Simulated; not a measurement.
# B2Co3Hf, a composed functional: a self-consistent calculation at fixed positions

Program: an electronic-structure code (development build), plane waves with its own PAW datasets. The cell matches entry 1511014 of the Crystallography Open Database, at 1.027 times its volume per atom.

## Input

Lengths are in Å, energies in eV and positions fractional. Keys for the starting density, mixing and convergence are left out.

```yaml
crystal:
  lattice:
    - [2.44127, 4.228401, 0.0]
    - [-2.44127, 4.228401, 0.0]
    - [0.0, 0.0, 3.062684]
  atoms:
    - { symbol: B, position: [0.3333, 0.3334, 0.0] }
    - { symbol: B, position: [0.6666, 0.6667, 0.0] }
    - { symbol: Co, position: [0.5, 0.5, 0.5] }
    - { symbol: Co, position: [0.5, 0.0, 0.5] }
    - { symbol: Co, position: [0.0, 0.5, 0.5] }
    - { symbol: Hf, position: [0.0, 0.0, 0.0] }
kpoints:
  mp_grid: { grid: [3, 3, 4], shift: [0, 0, 0] }
magnetization:
  spin_polarized: false
scf:
  occupations: { method: fermi_dirac }
hamiltonian:
  pseudopotentials: { kind: paw }
  xc: { exchange: pbesol, correlation: pbesol, exx: { coeff: 0.263 } }
basis:
  ecutwfc: 420
```

## Result

The hybrid ran on the mesh above. Its free energy and density were then corrected to a 4×4×6 mesh, by adding the change that a PBEsol run showed between the two meshes.

- Free energy: -31244.3207 eV per cell, -5207.3868 eV per atom (its zero depends on the PAW datasets)
- Valence electrons: 83
- k-points at the start of the run: 12
- Spin: not polarised

Electrons near each atom are the smooth valence density's integral over a sphere (radii in Å: B 1.15, Co 1.39, Hf 1.40). The spheres may overlap, only waves up to 11 Å⁻¹ are summed, and the values aren't ionic charges.

| Atom | Electrons |
|---|---|
| B 1 | 3.04 |
| B 2 | 3.04 |
| Co 3 | 17.58 |
| Co 4 | 17.58 |
| Co 5 | 17.58 |
| Hf 6 | 23.74 |

Long-wave Fourier components of the smooth valence density, as its integral over the cell times exp(-iG·r), in electrons:

| h k l | d, Å | Re | Im |
|---|---|---|---|
| 0 1 0 | 4.228 | 4.19 | 0.00 |
| 1 0 0 | 4.228 | 4.19 | 0.00 |
| 1 1 0 | 4.228 | 4.19 | 0.00 |
| 0 0 1 | 3.063 | -18.1 | 0.00 |
| 0 1 1 | 2.480 | 25.4 | 0.00 |
| 0 1 -1 | 2.480 | 25.4 | 0.00 |
| 1 0 1 | 2.480 | 25.4 | 0.00 |
| 1 0 -1 | 2.480 | 25.4 | 0.00 |
| 1 1 1 | 2.480 | 25.4 | 0.00 |
| 1 1 -1 | 2.480 | 25.4 | 0.00 |
| 1 -1 0 | 2.441 | 5.29 | 0.00 |
| 1 2 0 | 2.441 | 5.29 | 0.00 |
| 2 1 0 | 2.441 | 5.29 | 0.00 |
| 0 2 0 | 2.114 | 42.3 | 0.00 |

This state isn't known to be the ground state.
